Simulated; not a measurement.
# C2SH6, B3LYP: a self-consistent calculation at fixed positions

Program: an electronic-structure code (development build), plane waves with its own PAW datasets. The system is an isolated atom, molecule or cluster in a periodic box.

## Input

Lengths are in Å, energies in eV and positions fractional. Keys for the starting density, mixing and convergence are left out.

```yaml
crystal:
  lattice:
    - [11.446979, 0.0, 0.0]
    - [0.0, 11.811043, 0.0]
    - [0.0, 0.0, 12.456116]
  atoms:
    - { symbol: C, position: [0.492481775, 0.532391561, 0.455962257], spin: 0.3333 }
    - { symbol: S, position: [0.571530371, 0.594629737, 0.566667571], spin: 0.3333 }
    - { symbol: C, position: [0.508307436, 0.403959039, 0.453907084], spin: 0.3333 }
    - { symbol: H, position: [0.401505309, 0.54900926, 0.46497579] }
    - { symbol: H, position: [0.523855999, 0.564764503, 0.37899913] }
    - { symbol: H, position: [0.479929185, 0.632104523, 0.62100087] }
    - { symbol: H, position: [0.482072831, 0.367895477, 0.526665617] }
    - { symbol: H, position: [0.598494691, 0.385179194, 0.441766775] }
    - { symbol: H, position: [0.460812073, 0.369097235, 0.392065474] }
kpoints:
  mp_grid: { grid: [1, 1, 1], shift: [0, 0, 0] }
magnetization:
  spin_polarized: true
scf:
  occupations: { method: fermi_dirac }
hamiltonian:
  pseudopotentials: { kind: paw }
  xc: b3lyp
basis:
  ecutwfc: 420
total_charge: -1
```

## Result

- Free energy: -1509.8602 eV per cell, -167.7622 eV per atom (its zero depends on the PAW datasets)
- Valence electrons: 21
- k-points at the start of the run: 1
- Spin: collinear, with every site's spin moment under 0.01 μB

Electrons near each atom are the smooth valence density's integral over a sphere (radii in Å: C 1.06, S 1.32, H 0.66). The spheres may overlap, only waves up to 11 Å⁻¹ are summed, and the values aren't ionic charges.

| Atom | Electrons |
|---|---|
| C 1 | 4.56 |
| S 2 | 5.69 |
| C 3 | 4.79 |
| H 4 | 0.92 |
| H 5 | 0.89 |
| H 6 | 0.79 |
| H 7 | 0.94 |
| H 8 | 0.92 |
| H 9 | 0.96 |

Long-wave Fourier components of the smooth valence density, as its integral over the cell times exp(-iG·r), in electrons:

| h k l | d, Å | Re | Im |
|---|---|---|---|
| 0 0 1 | 12.456 | -17.7 | -0.85 |
| 0 1 0 | 11.811 | -16.3 | 1.15 |
| 1 0 0 | 11.447 | -18.2 | 2.09 |
| 0 1 1 | 8.571 | 12.0 | 0.14 |
| 0 1 -1 | 8.571 | 16.7 | -1.67 |
| 1 0 1 | 8.428 | 15.2 | -1.04 |
| 1 0 -1 | 8.428 | 16.9 | -2.87 |
| 1 1 0 | 8.220 | 13.8 | -2.47 |
| 1 -1 0 | 8.220 | 15.6 | -0.90 |
| 1 1 1 | 6.861 | -9.52 | 0.38 |
| 1 1 -1 | 6.861 | -15.0 | 3.41 |
| 1 -1 1 | 6.861 | -15.1 | 0.53 |
| 1 -1 -1 | 6.861 | -12.4 | 1.47 |
| 0 0 2 | 6.228 | 11.9 | 1.59 |

This state isn't known to be the ground state.
